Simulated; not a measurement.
# La2F6, ωPBEh: a self-consistent calculation at fixed positions

Program: an electronic-structure code (development build), plane waves with its own PAW datasets. The cell is a known structure type with other elements put in, at an estimated volume. It was generated, and needn't be a real material.

## Input

Lengths are in Å, energies in eV and positions fractional. Keys for the starting density, mixing and convergence are left out.

```yaml
crystal:
  lattice:
    - [2.709908, 4.693688, 0.0]
    - [-2.709908, 4.693688, 0.0]
    - [0.0, -3.129126, 5.10675]
  atoms:
    - { symbol: La, position: [0.0, 0.0, 0.0] }
    - { symbol: La, position: [0.5, 0.5, 0.5] }
    - { symbol: F, position: [0.8809, 0.25, 0.75] }
    - { symbol: F, position: [0.6191, 0.8809, 0.75] }
    - { symbol: F, position: [0.25, 0.6191, 0.75] }
    - { symbol: F, position: [0.1191, 0.75, 0.25] }
    - { symbol: F, position: [0.3809, 0.1191, 0.25] }
    - { symbol: F, position: [0.75, 0.3809, 0.25] }
kpoints:
  mp_grid: { grid: [3, 3, 2], shift: [0, 0, 0] }
magnetization:
  spin_polarized: false
scf:
  occupations: { method: fermi_dirac }
hamiltonian:
  pseudopotentials: { kind: paw }
  xc: wpbeh
basis:
  ecutwfc: 420
```

## Result

The hybrid ran on the mesh above. Its free energy and density were then corrected to a 4×4×4 mesh, by adding the change that a PBE run showed between the two meshes.

- Free energy: -17363.9986 eV per cell, -2170.4998 eV per atom (its zero depends on the PAW datasets)
- Valence electrons: 64
- k-points at the start of the run: 8
- Spin: not polarised

Electrons near each atom are the smooth valence density's integral over a sphere (radii in Å: La 1.40, F 0.96). The spheres may overlap, only waves up to 11 Å⁻¹ are summed, and the values aren't ionic charges.

| Atom | Electrons |
|---|---|
| La 1 | 8.68 |
| La 2 | 8.68 |
| F 3 | 6.85 |
| F 4 | 6.85 |
| F 5 | 6.85 |
| F 6 | 6.85 |
| F 7 | 6.85 |
| F 8 | 6.85 |

Long-wave Fourier components of the smooth valence density, as its integral over the cell times exp(-iG·r), in electrons:

| h k l | d, Å | Re | Im |
|---|---|---|---|
| 0 1 -1 | 4.002 | 16.4 | 0.00 |
| 1 0 -1 | 4.002 | 16.4 | 0.00 |
| 1 1 0 | 4.002 | 16.4 | 0.00 |
| 1 1 -2 | 2.967 | 4.13 | 0.00 |
| 0 1 1 | 2.967 | 4.13 | 0.00 |
| 1 0 1 | 2.967 | 4.13 | 0.00 |
| 1 2 -1 | 2.710 | -8.11 | 0.00 |
| 2 1 -1 | 2.710 | -8.11 | 0.00 |
| 1 -1 0 | 2.710 | -8.11 | 0.00 |
| 0 0 2 | 2.553 | -24.2 | 0.00 |
| 1 2 -2 | 2.394 | 23.6 | 0.00 |
| 1 -1 1 | 2.394 | -23.6 | 0.00 |
| 1 -1 -1 | 2.394 | 23.6 | 0.00 |
| 2 1 -2 | 2.394 | -23.6 | 0.00 |

This state isn't known to be the ground state.
